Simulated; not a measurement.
# Mo4P4CdNi3N, a composed functional: a self-consistent calculation at fixed positions

Program: an electronic-structure code (development build), plane waves with its own PAW datasets. The cell is a stack of two films. It was generated, and needn't be a real material.

## Input

Lengths are in Å, energies in eV and positions fractional. Keys for the starting density, mixing and convergence are left out.

```yaml
crystal:
  lattice:
    - [3.475351, -0.005331, 0.015349]
    - [-0.005355, 3.476267, 0.046695]
    - [0.065142, 0.197284, 15.028039]
  atoms:
    - { symbol: Mo, position: [0.616083, 0.02937, 0.087961] }
    - { symbol: Mo, position: [0.62302, 0.567016, 0.258414] }
    - { symbol: Mo, position: [0.6321, 0.031323, 0.417952] }
    - { symbol: Mo, position: [0.566954, 0.523181, 0.570391] }
    - { symbol: P, position: [0.070105, 0.554457, 0.056803] }
    - { symbol: P, position: [0.065377, 0.05011, 0.206339] }
    - { symbol: P, position: [0.098118, 0.536234, 0.360288] }
    - { symbol: P, position: [0.136152, 0.051807, 0.507805] }
    - { symbol: Cd, position: [0.044406, 0.636168, 0.887207] }
    - { symbol: Ni, position: [0.498667, 0.629404, 0.714707] }
    - { symbol: Ni, position: [0.550819, 0.166532, 0.884615] }
    - { symbol: Ni, position: [0.077796, 0.12911, 0.73266] }
    - { symbol: "N", position: [0.592711, 0.150578, 0.736096] }
kpoints:
  mp_grid: { grid: [5, 5, 2], shift: [0.5, 0.5, 0.5] }
magnetization:
  spin_polarized: false
scf:
  occupations: { method: fermi_dirac }
  lower_state_search: "off"
hamiltonian:
  pseudopotentials: { kind: paw }
  xc: { exchange: r2scan, correlation: pbe }
basis:
  ecutwfc: 500
```

## Result

- Free energy: -49088.8322 eV per cell, -3776.0640 eV per atom (its zero depends on the PAW datasets)
- Energy extrapolated to zero smearing: -49088.6818 eV per cell
- Valence electrons: 155
- k-points at the start of the run: 25
- Spin: not polarised

Electrons near each atom are the smooth valence density's integral over a sphere (radii in Å: Mo 1.40, P 1.39, Cd 1.40, Ni 1.38, N 1.02). The spheres may overlap, only waves up to 11 Å⁻¹ are summed, and the values aren't ionic charges.

| Atom | Electrons |
|---|---|
| Mo 1 | 12.85 |
| Mo 2 | 13.03 |
| Mo 3 | 13.22 |
| Mo 4 | 12.69 |
| P 5 | 4.90 |
| P 6 | 5.05 |
| P 7 | 5.23 |
| P 8 | 5.48 |
| Cd 9 | 19.06 |
| Ni 10 | 18.87 |
| Ni 11 | 17.71 |
| Ni 12 | 18.82 |
| N 13 | 5.37 |

Long-wave Fourier components of the smooth valence density, as its integral over the cell times exp(-iG·r), in electrons:

| h k l | d, Å | Re | Im |
|---|---|---|---|
| 0 0 1 | 15.024 | 6.58 | 33.1 |
| 0 0 2 | 7.512 | -21.2 | 13.5 |
| 0 0 3 | 5.008 | -5.41 | -6.57 |
| 0 0 4 | 3.756 | -3.50 | 15.3 |
| 0 1 0 | 3.475 | 0.36 | -3.01 |
| 1 0 0 | 3.475 | -23.7 | 12.9 |
| 0 1 1 | 3.406 | 10.6 | -5.28 |
| 1 0 1 | 3.392 | 22.6 | -1.06 |
| 1 0 -1 | 3.379 | -3.92 | -2.45 |
| 0 1 -1 | 3.366 | -0.72 | 0.83 |
| 0 1 2 | 3.187 | 9.58 | 2.78 |
| 1 0 2 | 3.165 | 0.04 | 14.3 |
| 1 0 -2 | 3.143 | 0.26 | -3.73 |
| 0 1 -2 | 3.123 | 2.30 | -3.00 |

This state isn't known to be the ground state.
